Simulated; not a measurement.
# I2Zn2O8H2, r2SCAN: a self-consistent calculation at fixed positions

Program: an electronic-structure code (development build), plane waves with its own PAW datasets. The cell is strained, with displaced atoms. It was generated, and needn't be a real material.

## Input

Lengths are in Å, energies in eV and positions fractional. Keys for the starting density, mixing and convergence are left out.

```yaml
crystal:
  lattice:
    - [4.747756, 0.05246, -0.087196]
    - [2.310841, -5.675581, -0.164594]
    - [0.120169, -0.136285, -6.402238]
  atoms:
    - { symbol: I, position: [0.768261, 0.389349, 0.640217] }
    - { symbol: I, position: [0.148431, 0.614236, 0.144842] }
    - { symbol: Zn, position: [0.470485, 0.999499, 0.900169] }
    - { symbol: Zn, position: [0.451165, 0.002959, 0.395304] }
    - { symbol: O, position: [0.703172, 0.107037, 0.645675] }
    - { symbol: O, position: [0.803707, 0.882968, 0.144302] }
    - { symbol: O, position: [0.045059, 0.302276, 0.425668] }
    - { symbol: O, position: [0.349129, 0.68789, 0.933609] }
    - { symbol: O, position: [0.588902, 0.31205, 0.429134] }
    - { symbol: O, position: [0.876847, 0.684002, 0.93434] }
    - { symbol: O, position: [0.208883, 0.184557, 0.151986] }
    - { symbol: O, position: [0.370659, 0.839623, 0.645672] }
    - { symbol: H, position: [0.029651, 0.327043, 0.143025] }
    - { symbol: H, position: [0.367267, 0.677527, 0.629866] }
kpoints:
  mp_grid: { grid: [4, 3, 3], shift: [0.0, 0.0, 0.0] }
magnetization:
  spin_polarized: false
scf:
  occupations: { method: fermi_dirac, width: 0.0232 }
  lower_state_search: "off"
hamiltonian:
  pseudopotentials: { kind: paw }
  xc: r2scan
basis:
  ecutwfc: 500
```

## Result

- Free energy: -26263.7071 eV per cell, -1875.9791 eV per atom (its zero depends on the PAW datasets)
- Energy extrapolated to zero smearing: -26263.7070 eV per cell
- Valence electrons: 108
- k-points at the start of the run: 19
- Spin: not polarised

Electrons near each atom are the smooth valence density's integral over a sphere (radii in Å: I 1.40, Zn 1.40, O 0.95, H 0.66). The spheres may overlap, only waves up to 11 Å⁻¹ are summed, and the values aren't ionic charges.

| Atom | Electrons |
|---|---|
| I 1 | 16.07 |
| I 2 | 16.18 |
| Zn 3 | 11.25 |
| Zn 4 | 11.45 |
| O 5 | 5.73 |
| O 6 | 5.76 |
| O 7 | 5.79 |
| O 8 | 5.83 |
| O 9 | 5.79 |
| O 10 | 5.77 |
| O 11 | 5.86 |
| O 12 | 5.83 |
| H 13 | 1.07 |
| H 14 | 0.98 |

Long-wave Fourier components of the smooth valence density, as its integral over the cell times exp(-iG·r), in electrons:

| h k l | d, Å | Re | Im |
|---|---|---|---|
| 0 0 1 | 6.394 | -0.15 | -1.07 |
| 0 1 0 | 5.697 | 4.38 | -0.19 |
| 1 0 0 | 4.417 | -10.5 | -1.21 |
| 0 1 1 | 4.348 | 0.60 | 26.4 |
| 1 1 0 | 4.344 | -12.2 | -2.52 |
| 0 1 -1 | 4.165 | -1.56 | 25.0 |
| 1 1 1 | 3.682 | 5.39 | 28.1 |
| 1 0 1 | 3.666 | -8.36 | -25.1 |
| 1 0 -1 | 3.603 | 25.1 | -2.54 |
| 1 1 -1 | 3.511 | -25.9 | 4.48 |
| 0 0 2 | 3.197 | 7.02 | -8.37 |
| 1 -1 0 | 2.999 | -34.5 | -3.37 |
| 1 2 0 | 2.932 | -34.4 | -2.73 |
| 0 2 0 | 2.848 | 3.00 | 0.02 |

This state isn't known to be the ground state.
